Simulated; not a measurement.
# Fe2PrGe2, r2SCAN: a self-consistent calculation at fixed positions

Program: an electronic-structure code (development build), plane waves with its own PAW datasets. The cell is disordered. It was generated, and needn't be a real material.

## Input

Lengths are in Å, energies in eV and positions fractional. Keys for the starting density, mixing and convergence are left out.

```yaml
crystal:
  lattice:
    - [3.935312, 0.232217, -0.101764]
    - [-0.719985, 5.171286, -0.056897]
    - [-0.741038, -0.416866, 4.49413]
  atoms:
    - { symbol: Fe, position: [0.186501, 0.1488, 0.986667] }
    - { symbol: Fe, position: [0.758112, 0.47251, 0.769161] }
    - { symbol: Pr, position: [0.372392, 0.670902, 0.228745] }
    - { symbol: Ge, position: [0.624737, 0.941961, 0.788517] }
    - { symbol: Ge, position: [0.750535, 0.175447, 0.328001] }
kpoints:
  mp_grid: { grid: [5, 4, 4], shift: [0.0, 0.5, 0.5] }
magnetization:
  spin_polarized: false
scf:
  occupations: { method: fermi_dirac }
  lower_state_search: standard
hamiltonian:
  pseudopotentials: { kind: paw }
  xc: r2scan
basis:
  ecutwfc: 500
```

## Result

- Free energy: -24522.5641 eV per cell, -4904.5128 eV per atom (its zero depends on the PAW datasets)
- Energy extrapolated to zero smearing: -24522.3731 eV per cell
- Valence electrons: 73
- k-points at the start of the run: 40
- Spin: not polarised

Electrons near each atom are the smooth valence density's integral over a sphere (radii in Å: Fe 1.40, Pr 1.40, Ge 1.40). The spheres may overlap, only waves up to 11 Å⁻¹ are summed, and the values aren't ionic charges.

| Atom | Electrons |
|---|---|
| Fe 1 | 15.89 |
| Fe 2 | 15.59 |
| Pr 3 | 10.54 |
| Ge 4 | 13.32 |
| Ge 5 | 13.16 |

Long-wave Fourier components of the smooth valence density, as the integral over the cell of the density times exp(-iG·r), in electrons:

| h k l | d, Å | Re | Im |
|---|---|---|---|
| 0 1 0 | 5.181 | 6.74 | -12.0 |
| 0 0 1 | 4.468 | 13.7 | 7.22 |
| 1 0 0 | 3.852 | -7.36 | 14.2 |
| 0 1 -1 | 3.556 | 8.73 | -1.09 |
| 1 0 -1 | 3.257 | 15.8 | -11.6 |
| 1 -1 0 | 3.244 | -5.95 | 5.23 |
| 0 1 1 | 3.234 | 2.05 | -7.07 |
| 1 1 0 | 2.958 | 0.53 | -14.5 |
| 1 -1 -1 | 2.772 | 2.08 | -6.71 |
| 1 1 -1 | 2.743 | -20.7 | 7.31 |
| 1 0 1 | 2.666 | -9.01 | -13.9 |
| 0 2 0 | 2.591 | 5.81 | -11.2 |
| 1 -1 1 | 2.500 | 21.9 | 0.15 |
| 0 2 -1 | 2.341 | 18.4 | -25.7 |

This state isn't known to be the ground state. Spin polarisation was switched off, and a magnetic state may lie much lower.
